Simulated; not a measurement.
# Sr2Zn2S2, PBE: a self-consistent calculation at fixed positions

Program: an electronic-structure code (development build), plane waves with its own PAW datasets. The cell is a known structure type with other elements put in, at an estimated volume. It was generated, and needn't be a real material.

## Input

Lengths are in Å, energies in eV and positions fractional. Keys for the starting density, mixing and convergence are left out.

```yaml
crystal:
  lattice:
    - [4.405619, 0.0, 0.0]
    - [-2.202809, 3.815378, 0.0]
    - [0.0, 0.0, 8.065132]
  atoms:
    - { symbol: Sr, position: [0.0, 0.0, 0.0] }
    - { symbol: Sr, position: [0.0, 0.0, 0.5] }
    - { symbol: Zn, position: [0.3333, 0.6667, 0.75] }
    - { symbol: Zn, position: [0.6666, 0.3333, 0.25] }
    - { symbol: S, position: [0.3333, 0.6667, 0.25] }
    - { symbol: S, position: [0.6666, 0.3333, 0.75] }
kpoints:
  mp_grid: { grid: [5, 5, 3], shift: [0.0, 0.0, 0.5] }
magnetization:
  spin_polarized: false
scf:
  occupations: { method: fermi_dirac }
  lower_state_search: "off"
hamiltonian:
  pseudopotentials: { kind: paw }
  xc: pbe
total_charge: -1
basis:
  ecutwfc: 420
```

## Result

- Free energy: -15525.0593 eV per cell, -2587.5099 eV per atom (its zero depends on the PAW datasets)
- Energy extrapolated to zero smearing: -15524.9987 eV per cell
- Valence electrons: 57
- k-points at the start of the run: 18
- Spin: not polarised

Electrons near each atom are the smooth valence density's integral over a sphere (radii in Å: Sr 1.40, Zn 1.40, S 1.32). The spheres may overlap, only waves up to 11 Å⁻¹ are summed, and the values aren't ionic charges.

| Atom | Electrons |
|---|---|
| Sr 1 | 8.16 |
| Sr 2 | 8.16 |
| Zn 3 | 11.38 |
| Zn 4 | 11.38 |
| S 5 | 5.38 |
| S 6 | 5.38 |

Long-wave Fourier components of the smooth valence density, as its integral over the cell times exp(-iG·r), in electrons:

| h k l | d, Å | Re | Im |
|---|---|---|---|
| 0 0 2 | 4.033 | -14.6 | 0.00 |
| 0 1 0 | 3.815 | -1.44 | 0.00 |
| 1 0 0 | 3.815 | -1.45 | 0.00 |
| 1 -1 0 | 3.815 | -1.45 | 0.00 |
| 0 1 1 | 3.449 | -10.1 | 0.00 |
| 0 1 -1 | 3.449 | 10.1 | 0.00 |
| 1 0 1 | 3.449 | 10.1 | 0.00 |
| 1 0 -1 | 3.449 | -10.1 | 0.00 |
| 1 -1 1 | 3.449 | -10.1 | 0.00 |
| 1 -1 -1 | 3.449 | 10.1 | 0.00 |
| 0 1 2 | 2.772 | 18.6 | 0.00 |
| 0 1 -2 | 2.772 | 18.6 | 0.00 |
| 1 0 2 | 2.772 | 18.7 | 0.00 |
| 1 0 -2 | 2.772 | 18.7 | 0.00 |

This state isn't known to be the ground state.
